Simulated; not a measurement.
# Ge2Co2Se2, LC-ωPBE: a self-consistent calculation at fixed positions

Program: an electronic-structure code (development build), plane waves with its own PAW datasets. The cell is a known structure type with other elements put in, at an estimated volume. It was generated, and needn't be a real material.

## Input

Lengths are in Å, energies in eV and positions fractional. Keys for the starting density, mixing and convergence are left out.

```yaml
crystal:
  lattice:
    - [3.52698, 0.0, 0.0]
    - [0.0, 3.52698, 0.0]
    - [0.0, 0.0, 7.875965]
  atoms:
    - { symbol: Ge, position: [0.0, 0.0, 0.0] }
    - { symbol: Ge, position: [0.5, 0.5, 0.0] }
    - { symbol: Co, position: [0.0, 0.5, 0.268], spin: 3.0 }
    - { symbol: Co, position: [0.5, 0.0, 0.732], spin: 3.0 }
    - { symbol: Se, position: [0.0, 0.5, 0.618] }
    - { symbol: Se, position: [0.5, 0.0, 0.382] }
kpoints:
  mp_grid: { grid: [5, 5, 3], shift: [0, 0, 0] }
magnetization:
  spin_polarized: true
scf:
  occupations: { method: fermi_dirac }
hamiltonian:
  pseudopotentials: { kind: paw }
  xc: lc_wpbe
basis:
  ecutwfc: 420
```

## Result

- Free energy: -29779.2105 eV per cell, -4963.2018 eV per atom (its zero depends on the PAW datasets)
- Energy extrapolated to zero smearing: -29779.2105 eV per cell
- Valence electrons: 94
- k-points at the start of the run: 12
- Spin: collinear
- Total spin moment of the cell: about 3.5 μB

Electrons near each atom are the smooth valence density's integral over a sphere (radii in Å: Ge 1.40, Co 1.39, Se 1.40). The spheres may overlap, only waves up to 11 Å⁻¹ are summed, and the values aren't ionic charges. The spin moments are the program's own, from other spheres that don't overlap.

| Atom | Electrons | Spin moment, μB |
|---|---|---|
| Ge 1 | 13.12 | 0.09 |
| Ge 2 | 13.12 | 0.09 |
| Co 3 | 16.31 | 1.89 |
| Co 4 | 16.29 | 2.03 |
| Se 5 | 15.03 | -0.21 |
| Se 6 | 14.97 | -0.37 |

Long-wave Fourier components of the smooth valence density, as its integral over the cell times exp(-iG·r), in electrons:

| h k l | d, Å | Re | Im |
|---|---|---|---|
| 0 0 1 | 7.876 | 0.35 | 0.02 |
| 0 0 2 | 3.938 | -3.25 | -0.04 |
| 0 1 0 | 3.527 | -0.04 | 0.00 |
| 1 0 0 | 3.527 | 0.04 | 0.00 |
| 0 1 1 | 3.219 | 0.02 | 10.5 |
| 0 1 -1 | 3.219 | 0.02 | -10.5 |
| 1 0 1 | 3.219 | -0.02 | -10.5 |
| 1 0 -1 | 3.219 | -0.02 | 10.5 |
| 0 1 2 | 2.627 | 0.00 | 14.5 |
| 0 1 -2 | 2.627 | 0.00 | -14.5 |
| 1 0 2 | 2.627 | 0.00 | -14.5 |
| 1 0 -2 | 2.627 | 0.00 | 14.5 |
| 0 0 3 | 2.625 | 37.6 | 0.03 |
| 1 1 0 | 2.494 | -24.4 | 0.00 |

This state isn't known to be the ground state.
